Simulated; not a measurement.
# N2Ho5Na, PBE +U: a self-consistent calculation at fixed positions

Program: an electronic-structure code (development build), plane waves with its own PAW datasets. The cell is a known structure type with other elements put in, at an estimated volume. It was generated, and needn't be a real material.

## Input

Lengths are in Å, energies in eV and positions fractional. Keys for the starting density, mixing and convergence are left out.

```yaml
crystal:
  lattice:
    - [4.75740615, 0.0, 0.0]
    - [0.0, 4.75740615, 0.0]
    - [0.0, 0.0, 6.60397579]
  atoms:
    - { symbol: "N", position: [0.5, 0.5, 0.0] }
    - { symbol: Ho, position: [0.5, 0.0, 0.25], spin: 4.0 }
    - { symbol: Ho, position: [0.0, 0.5, 0.25], spin: 4.0 }
    - { symbol: Ho, position: [0.5, 0.0, 0.75], spin: 4.0 }
    - { symbol: Ho, position: [0.0, 0.5, 0.75], spin: 4.0 }
    - { symbol: "N", position: [0.0, 0.0, 0.5] }
    - { symbol: Ho, position: [0.0, 0.0, 0.0], spin: 4.0 }
    - { symbol: Na, position: [0.5, 0.5, 0.5] }
kpoints:
  mp_grid: { grid: [4, 4, 3], shift: [0.0, 0.0, 0.0] }
magnetization:
  spin_polarized: true
scf:
  occupations: { method: gaussian, width: 0.0314 }
hamiltonian:
  pseudopotentials: { kind: paw }
  xc: pbe
  hubbard:
    projectors: all-electron-ortho-atomic
    sites:
      - { species: Ho, l: f, u_eff: 3.13 }
      - { species: "N", l: p, u_eff: 0.0 }
    v: [{ species: [Ho, "N"], l: [f, p], v: 1.29, r_cut: 3.475 }]
basis:
  ecutwfc: 420
```

## Result

- Free energy: -58841.9556 eV per cell, -7355.2444 eV per atom (its zero depends on the PAW datasets)
- Energy extrapolated to zero smearing: -58841.9540 eV per cell
- Valence electrons: 124
- k-points at the start of the run: 26 (the crystal's symmetry wasn't imposed)
- Spin: collinear
- Total spin moment of the cell: about 17.5 μB

Electrons near each atom are the smooth valence density's integral over a sphere (radii in Å: N 1.02, Ho 1.40, Na 1.40). The spheres may overlap, only waves up to 11 Å⁻¹ are summed, and the values aren't ionic charges. The spin moments are the program's own, from other spheres that don't overlap.

| Atom | Electrons | Spin moment, μB |
|---|---|---|
| N 1 | 4.44 | -0.03 |
| Ho 2 | 19.15 | 3.36 |
| Ho 3 | 19.15 | 3.37 |
| Ho 4 | 19.15 | 3.36 |
| Ho 5 | 19.15 | 3.37 |
| N 6 | 4.44 | 0.00 |
| Ho 7 | 19.49 | 3.27 |
| Na 8 | 8.75 | 0.03 |

Long-wave Fourier components of the smooth valence density, as its integral over the cell times exp(-iG·r), in electrons:

| h k l | d, Å | Re | Im |
|---|---|---|---|
| 0 0 1 | 6.604 | 10.6 | 0.00 |
| 0 1 0 | 4.757 | 9.54 | 0.00 |
| 1 0 0 | 4.757 | 9.53 | 0.00 |
| 0 1 1 | 3.860 | 15.0 | 0.00 |
| 0 1 -1 | 3.860 | 15.0 | 0.00 |
| 1 0 1 | 3.860 | 15.0 | 0.00 |
| 1 0 -1 | 3.860 | 15.0 | 0.00 |
| 1 1 0 | 3.364 | -29.4 | 0.00 |
| 1 -1 0 | 3.364 | -29.4 | 0.00 |
| 0 0 2 | 3.302 | -29.0 | 0.00 |
| 1 1 1 | 2.998 | 6.96 | 0.00 |
| 1 1 -1 | 2.998 | 6.95 | 0.00 |
| 1 -1 1 | 2.998 | 6.95 | 0.00 |
| 1 -1 -1 | 2.998 | 6.96 | 0.00 |

This state isn't known to be the ground state. An open f shell has many self-consistent states, and a run often ends in a higher one.
